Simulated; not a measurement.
# Cu6S4K2, a composed functional: a self-consistent calculation at fixed positions

Program: an electronic-structure code (development build), plane waves with its own PAW datasets. The cell is strained, with displaced atoms. It was generated, and needn't be a real material.

## Input

Lengths are in Å, energies in eV and positions fractional. Keys for the starting density, mixing and convergence are left out.

```yaml
crystal:
  lattice:
    - [0.014577, 3.995351, 0.106602]
    - [7.478529, -1.970389, -0.074073]
    - [3.327528, -0.190654, -7.693187]
  atoms:
    - { symbol: Cu, position: [0.060616, 0.113076, 0.611801] }
    - { symbol: Cu, position: [0.930228, 0.873449, 0.400377] }
    - { symbol: S, position: [0.177878, 0.399183, 0.310642] }
    - { symbol: S, position: [0.799857, 0.609983, 0.677203] }
    - { symbol: Cu, position: [0.684403, 0.381822, 0.570178] }
    - { symbol: Cu, position: [0.308585, 0.623584, 0.419934] }
    - { symbol: K, position: [0.145156, 0.264712, 0.955597] }
    - { symbol: K, position: [0.867629, 0.72891, 0.040104] }
    - { symbol: Cu, position: [0.595132, 0.191087, 0.356746] }
    - { symbol: Cu, position: [0.388398, 0.80762, 0.638598] }
    - { symbol: S, position: [0.519279, 0.028534, 0.770929] }
    - { symbol: S, position: [0.501764, 0.961538, 0.234122] }
kpoints:
  mp_grid: { grid: [5, 3, 3], shift: [0.5, 0.5, 0.5] }
magnetization:
  spin_polarized: false
scf:
  occupations: { method: gaussian, width: 0.0268 }
  lower_state_search: "off"
hamiltonian:
  pseudopotentials: { kind: paw }
  xc: { exchange: { pbe: 0.56, rpbe: 0.44 }, correlation: pbesol }
basis:
  ecutwfc: 420
```

## Result

- Free energy: -46513.0031 eV per cell, -3876.0836 eV per atom (its zero depends on the PAW datasets)
- Energy extrapolated to zero smearing: -46513.0031 eV per cell
- Valence electrons: 156
- k-points at the start of the run: 23
- Spin: not polarised

Electrons near each atom are the smooth valence density's integral over a sphere (radii in Å: Cu 1.40, S 1.32, K 1.40). The spheres may overlap, only waves up to 11 Å⁻¹ are summed, and the values aren't ionic charges.

| Atom | Electrons |
|---|---|
| Cu 1 | 18.49 |
| Cu 2 | 18.64 |
| S 3 | 5.38 |
| S 4 | 5.42 |
| Cu 5 | 18.52 |
| Cu 6 | 18.62 |
| K 7 | 7.84 |
| K 8 | 7.86 |
| Cu 9 | 18.45 |
| Cu 10 | 18.52 |
| S 11 | 5.42 |
| S 12 | 5.45 |

Long-wave Fourier components of the smooth valence density, as the integral over the cell of the density times exp(-iG·r), in electrons:

| h k l | d, Å | Re | Im |
|---|---|---|---|
| 0 0 1 | 7.676 | -71.4 | -0.24 |
| 0 1 0 | 6.860 | 13.2 | 2.12 |
| 0 1 1 | 6.590 | -1.91 | -0.06 |
| 0 1 -1 | 4.327 | -3.70 | -3.90 |
| 0 1 2 | 4.126 | -14.6 | 0.64 |
| 1 0 0 | 3.861 | -5.07 | -0.38 |
| 0 0 2 | 3.838 | 18.2 | 0.52 |
| 1 -1 0 | 3.804 | -5.46 | -1.75 |
| 0 2 1 | 3.738 | -2.18 | 0.25 |
| 1 -1 -1 | 3.651 | 10.9 | -0.47 |
| 1 0 1 | 3.537 | 14.4 | 1.14 |
| 0 2 0 | 3.430 | -22.7 | -0.24 |
| 1 0 -1 | 3.368 | 3.40 | -2.24 |
| 0 2 2 | 3.295 | 0.29 | 0.44 |

This state isn't known to be the ground state.
